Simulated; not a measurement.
# Se4Pt2Ru, PBE: a self-consistent calculation at fixed positions

Program: an electronic-structure code (development build), plane waves with its own PAW datasets. The cell is a known structure type with other elements put in, then strained and with its atoms displaced. It was generated, and needn't be a real material.

## Input

Lengths are in Å, energies in eV and positions fractional. Keys for the starting density, mixing and convergence are left out.

```yaml
crystal:
  lattice:
    - [-0.115186, 3.718324, 0.024578]
    - [6.138023, -2.053574, 0.015793]
    - [2.920787, -0.131427, -5.959111]
  atoms:
    - { symbol: Se, position: [0.128888, 0.219059, 0.548441] }
    - { symbol: Se, position: [0.876161, 0.76509, 0.48896] }
    - { symbol: Se, position: [0.685661, 0.270436, 0.017917] }
    - { symbol: Se, position: [0.385053, 0.7573, 0.96262] }
    - { symbol: Pt, position: [0.745987, 0.475524, 0.274271] }
    - { symbol: Pt, position: [0.197384, 0.499704, 0.723749] }
    - { symbol: Ru, position: [0.01112, 0.012077, 0.992731] }
kpoints:
  mp_grid: { grid: [5, 4, 3], shift: [0.5, 0.0, 0.5] }
magnetization:
  spin_polarized: false
scf:
  occupations: { method: fermi_dirac }
  lower_state_search: "off"
hamiltonian:
  pseudopotentials: { kind: paw }
  xc: pbe
basis:
  ecutwfc: 420
```

## Result

- Free energy: -52801.4893 eV per cell, -7543.0699 eV per atom (its zero depends on the PAW datasets)
- Energy extrapolated to zero smearing: -52801.4163 eV per cell
- Valence electrons: 116
- k-points at the start of the run: 31
- Spin: not polarised

Electrons near each atom are the smooth valence density's integral over a sphere (radii in Å: Se 1.40, Pt 1.40, Ru 1.40). The spheres may overlap, only waves up to 11 Å⁻¹ are summed, and the values aren't ionic charges.

| Atom | Electrons |
|---|---|
| Se 1 | 15.05 |
| Se 2 | 15.02 |
| Se 3 | 15.35 |
| Se 4 | 15.14 |
| Pt 5 | 16.97 |
| Pt 6 | 17.20 |
| Ru 7 | 15.27 |

Long-wave Fourier components of the smooth valence density, as its integral over the cell times exp(-iG·r), in electrons:

| h k l | d, Å | Re | Im |
|---|---|---|---|
| 0 0 1 | 5.972 | 9.15 | 5.57 |
| 0 1 0 | 5.467 | -13.9 | -3.08 |
| 0 1 1 | 5.357 | 11.2 | -0.10 |
| 1 -1 0 | 3.571 | 6.06 | 0.78 |
| 1 0 0 | 3.462 | 17.5 | 2.71 |
| 0 1 -1 | 3.368 | 11.7 | -2.65 |
| 1 -1 -1 | 3.298 | 3.16 | 3.98 |
| 0 1 2 | 3.291 | 19.3 | 2.90 |
| 1 0 1 | 3.173 | 9.35 | 6.94 |
| 0 2 1 | 3.035 | 10.3 | 0.91 |
| 0 0 2 | 2.986 | 28.7 | -1.53 |
| 1 -1 1 | 2.875 | -47.0 | 3.30 |
| 1 0 -1 | 2.845 | -42.6 | -2.18 |
| 1 -2 -1 | 2.804 | 17.7 | -1.69 |

This state isn't known to be the ground state.
